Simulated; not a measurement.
# Ge4Co4Hf4, PBE: a self-consistent calculation at fixed positions

Program: an electronic-structure code (development build), plane waves with its own PAW datasets. The cell is a known structure type with other elements put in, then strained and with its atoms displaced. It was generated, and needn't be a real material.

## Input

Lengths are in Å, energies in eV and positions fractional. Keys for the starting density, mixing and convergence are left out.

```yaml
crystal:
  lattice:
    - [6.569205, -0.000648, 0.001375]
    - [-0.000402, 4.076065, 0.003979]
    - [0.001488, 0.006934, 7.128742]
  atoms:
    - { symbol: Ge, position: [0.83084, 0.256332, 0.581307] }
    - { symbol: Ge, position: [0.660519, 0.747999, 0.083303] }
    - { symbol: Ge, position: [0.329688, 0.195552, 0.936103] }
    - { symbol: Ge, position: [0.171926, 0.721377, 0.411147] }
    - { symbol: Co, position: [0.222602, 0.289531, 0.600602] }
    - { symbol: Co, position: [0.281077, 0.734647, 0.131324] }
    - { symbol: Co, position: [0.737025, 0.278127, 0.882731] }
    - { symbol: Co, position: [0.773973, 0.808485, 0.37206] }
    - { symbol: Hf, position: [0.006238, 0.22948, 0.217809] }
    - { symbol: Hf, position: [0.48833, 0.740922, 0.664291] }
    - { symbol: Hf, position: [0.49777, 0.21653, 0.309512] }
    - { symbol: Hf, position: [0.00013, 0.773071, 0.806743] }
kpoints:
  mp_grid: { grid: [3, 5, 3], shift: [0.0, 0.0, 0.5] }
magnetization:
  spin_polarized: false
scf:
  occupations: { method: fermi_dirac }
  lower_state_search: "off"
hamiltonian:
  pseudopotentials: { kind: paw }
  xc: pbe
basis:
  ecutwfc: 420
```

## Result

- Free energy: -100575.1393 eV per cell, -8381.2616 eV per atom (its zero depends on the PAW datasets)
- Energy extrapolated to zero smearing: -100575.0106 eV per cell
- Valence electrons: 228
- k-points at the start of the run: 23
- Spin: not polarised

Electrons near each atom are the smooth valence density's integral over a sphere (radii in Å: Ge 1.40, Co 1.39, Hf 1.40). The spheres may overlap, only waves up to 11 Å⁻¹ are summed, and the values aren't ionic charges.

| Atom | Electrons |
|---|---|
| Ge 1 | 13.37 |
| Ge 2 | 13.34 |
| Ge 3 | 13.16 |
| Ge 4 | 13.65 |
| Co 5 | 17.06 |
| Co 6 | 17.22 |
| Co 7 | 16.92 |
| Co 8 | 17.18 |
| Hf 9 | 24.04 |
| Hf 10 | 23.94 |
| Hf 11 | 24.06 |
| Hf 12 | 23.87 |

Long-wave Fourier components of the smooth valence density, as the integral over the cell of the density times exp(-iG·r), in electrons:

| h k l | d, Å | Re | Im |
|---|---|---|---|
| 0 0 1 | 7.129 | -8.31 | -7.79 |
| 1 0 0 | 6.569 | 0.07 | -3.20 |
| 1 0 1 | 4.832 | 1.40 | 5.18 |
| 1 0 -1 | 4.830 | 6.86 | -0.30 |
| 0 1 0 | 4.076 | 7.61 | 0.43 |
| 0 0 2 | 3.564 | -28.8 | 0.71 |
| 0 1 1 | 3.542 | -12.0 | -7.14 |
| 0 1 -1 | 3.535 | 16.5 | 9.81 |
| 1 -1 0 | 3.464 | -2.04 | 8.42 |
| 1 1 0 | 3.463 | 2.42 | 1.75 |
| 2 0 0 | 3.285 | 1.85 | 3.68 |
| 1 0 2 | 3.134 | -32.1 | 8.96 |
| 1 0 -2 | 3.132 | 13.9 | -12.5 |
| 1 1 1 | 3.117 | 11.6 | 0.83 |

This state isn't known to be the ground state. Spin polarisation was switched off, and a magnetic state may lie much lower.
